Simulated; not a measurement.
# Fe4Sb4S4, PBE: a self-consistent calculation at fixed positions

Program: an electronic-structure code (development build), plane waves with its own PAW datasets. The cell matches entry 1011042 of the Crystallography Open Database, at 1.011 times its volume per atom.

## Input

Lengths are in Å, energies in eV and positions fractional. Keys for the starting density, mixing and convergence are left out.

```yaml
crystal:
  lattice:
    - [6.042019, 0.0, 0.0]
    - [0.0, 5.95169, 0.0]
    - [2.276085, 0.0, 5.596917]
  atoms:
    - { symbol: Fe, position: [0.7, 0.015, 0.3] }
    - { symbol: Fe, position: [0.3, 0.515, 0.2] }
    - { symbol: Fe, position: [0.3, 0.985, 0.7] }
    - { symbol: Fe, position: [0.7, 0.485, 0.8] }
    - { symbol: Sb, position: [0.148, 0.13, 0.132] }
    - { symbol: Sb, position: [0.852, 0.63, 0.368] }
    - { symbol: Sb, position: [0.852, 0.87, 0.868] }
    - { symbol: Sb, position: [0.148, 0.37, 0.632] }
    - { symbol: S, position: [0.645, 0.144, 0.667] }
    - { symbol: S, position: [0.355, 0.644, 0.833] }
    - { symbol: S, position: [0.355, 0.856, 0.333] }
    - { symbol: S, position: [0.645, 0.356, 0.167] }
kpoints:
  mp_grid: { grid: [3, 3, 3], shift: [0.5, 0.5, 0.5] }
magnetization:
  spin_polarized: false
scf:
  occupations: { method: fermi_dirac }
  lower_state_search: "off"
hamiltonian:
  pseudopotentials: { kind: paw }
  xc: pbe
basis:
  ecutwfc: 420
```

## Result

- Free energy: -47472.5054 eV per cell, -3956.0421 eV per atom (its zero depends on the PAW datasets)
- Energy extrapolated to zero smearing: -47472.4859 eV per cell
- Valence electrons: 148
- k-points at the start of the run: 10
- Spin: not polarised

Electrons near each atom are the smooth valence density's integral over a sphere (radii in Å: Fe 1.40, Sb 1.40, S 1.32). The spheres may overlap, only waves up to 11 Å⁻¹ are summed, and the values aren't ionic charges.

| Atom | Electrons |
|---|---|
| Fe 1 | 16.31 |
| Fe 2 | 16.31 |
| Fe 3 | 16.31 |
| Fe 4 | 16.31 |
| Sb 5 | 13.19 |
| Sb 6 | 13.19 |
| Sb 7 | 13.19 |
| Sb 8 | 13.19 |
| S 9 | 5.54 |
| S 10 | 5.54 |
| S 11 | 5.54 |
| S 12 | 5.54 |

Long-wave Fourier components of the smooth valence density, as its integral over the cell times exp(-iG·r), in electrons:

| h k l | d, Å | Re | Im |
|---|---|---|---|
| 1 0 0 | 5.597 | 0.65 | 0.00 |
| 0 1 1 | 4.077 | -0.70 | 0.00 |
| 0 1 -1 | 4.077 | -0.70 | 0.00 |
| 1 1 0 | 4.077 | -11.4 | 0.00 |
| 1 -1 0 | 4.077 | 11.4 | 0.00 |
| 1 1 1 | 3.834 | 42.8 | 0.00 |
| 1 -1 1 | 3.834 | 42.8 | 0.00 |
| 1 0 2 | 2.995 | -34.0 | 0.00 |
| 0 2 0 | 2.976 | 40.3 | 0.00 |
| 1 1 -1 | 2.934 | -6.95 | 0.00 |
| 1 -1 -1 | 2.934 | -6.95 | 0.00 |
| 0 0 2 | 2.799 | -43.3 | 0.00 |
| 2 0 0 | 2.799 | -47.6 | 0.00 |
| 1 1 2 | 2.675 | -15.2 | 0.00 |

This state isn't known to be the ground state.
